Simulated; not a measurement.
# ZrRb2Cl6, r2SCAN: a self-consistent calculation at fixed positions

Program: an electronic-structure code (development build), plane waves with its own PAW datasets. The cell is a known structure type with other elements put in, then strained and with its atoms displaced. It was generated, and needn't be a real material.

## Input

Lengths are in Å, energies in eV and positions fractional. Keys for the starting density, mixing and convergence are left out.

```yaml
crystal:
  lattice:
    - [0.114483, 5.21684, 5.018563]
    - [5.322535, 0.041289, 5.091756]
    - [5.359737, 5.327236, 0.004087]
  atoms:
    - { symbol: Zr, position: [0.002098, 0.974689, 0.990504] }
    - { symbol: Rb, position: [0.24507, 0.250171, 0.244422] }
    - { symbol: Rb, position: [0.76048, 0.736979, 0.710298] }
    - { symbol: Cl, position: [0.744226, 0.259813, 0.199809] }
    - { symbol: Cl, position: [0.240249, 0.770834, 0.240642] }
    - { symbol: Cl, position: [0.218695, 0.773884, 0.771592] }
    - { symbol: Cl, position: [0.803647, 0.22513, 0.759649] }
    - { symbol: Cl, position: [0.289676, 0.198075, 0.753009] }
    - { symbol: Cl, position: [0.741595, 0.824873, 0.241138] }
kpoints:
  mp_grid: { grid: [3, 3, 3], shift: [0.0, 0.0, 0.0] }
magnetization:
  spin_polarized: false
scf:
  occupations: { method: fermi_dirac }
  lower_state_search: "off"
hamiltonian:
  pseudopotentials: { kind: paw }
  xc: r2scan
basis:
  ecutwfc: 500
```

## Result

- Free energy: -17270.8186 eV per cell, -1918.9798 eV per atom (its zero depends on the PAW datasets)
- Energy extrapolated to zero smearing: -17270.8186 eV per cell
- Valence electrons: 72
- k-points at the start of the run: 14
- Spin: not polarised

Electrons near each atom are the smooth valence density's integral over a sphere (radii in Å: Zr 1.40, Rb 1.40, Cl 1.28). The spheres may overlap, only waves up to 11 Å⁻¹ are summed, and the values aren't ionic charges.

| Atom | Electrons |
|---|---|
| Zr 1 | 10.45 |
| Rb 2 | 7.43 |
| Rb 3 | 7.44 |
| Cl 4 | 6.25 |
| Cl 5 | 6.24 |
| Cl 6 | 6.37 |
| Cl 7 | 6.35 |
| Cl 8 | 6.24 |
| Cl 9 | 6.44 |

Long-wave Fourier components of the smooth valence density, as the integral over the cell of the density times exp(-iG·r), in electrons:

| h k l | d, Å | Re | Im |
|---|---|---|---|
| 1 1 1 | 6.055 | 16.8 | 1.46 |
| 0 0 1 | 6.049 | 11.9 | 0.55 |
| 0 1 0 | 5.997 | 15.6 | 0.89 |
| 1 0 0 | 5.883 | 11.6 | -0.24 |
| 0 1 1 | 5.282 | 6.93 | -0.66 |
| 1 0 1 | 5.249 | 7.13 | 1.72 |
| 1 1 0 | 5.052 | 7.35 | 1.54 |
| 1 1 2 | 3.778 | 8.61 | 3.47 |
| 1 2 1 | 3.679 | 9.74 | 5.33 |
| 1 -1 0 | 3.671 | 7.91 | -2.76 |
| 0 1 -1 | 3.666 | 9.12 | -1.48 |
| 1 0 -1 | 3.623 | 8.44 | -2.46 |
| 2 1 1 | 3.615 | 8.89 | 9.17 |
| 1 2 2 | 3.205 | 4.42 | 0.73 |

This state isn't known to be the ground state.
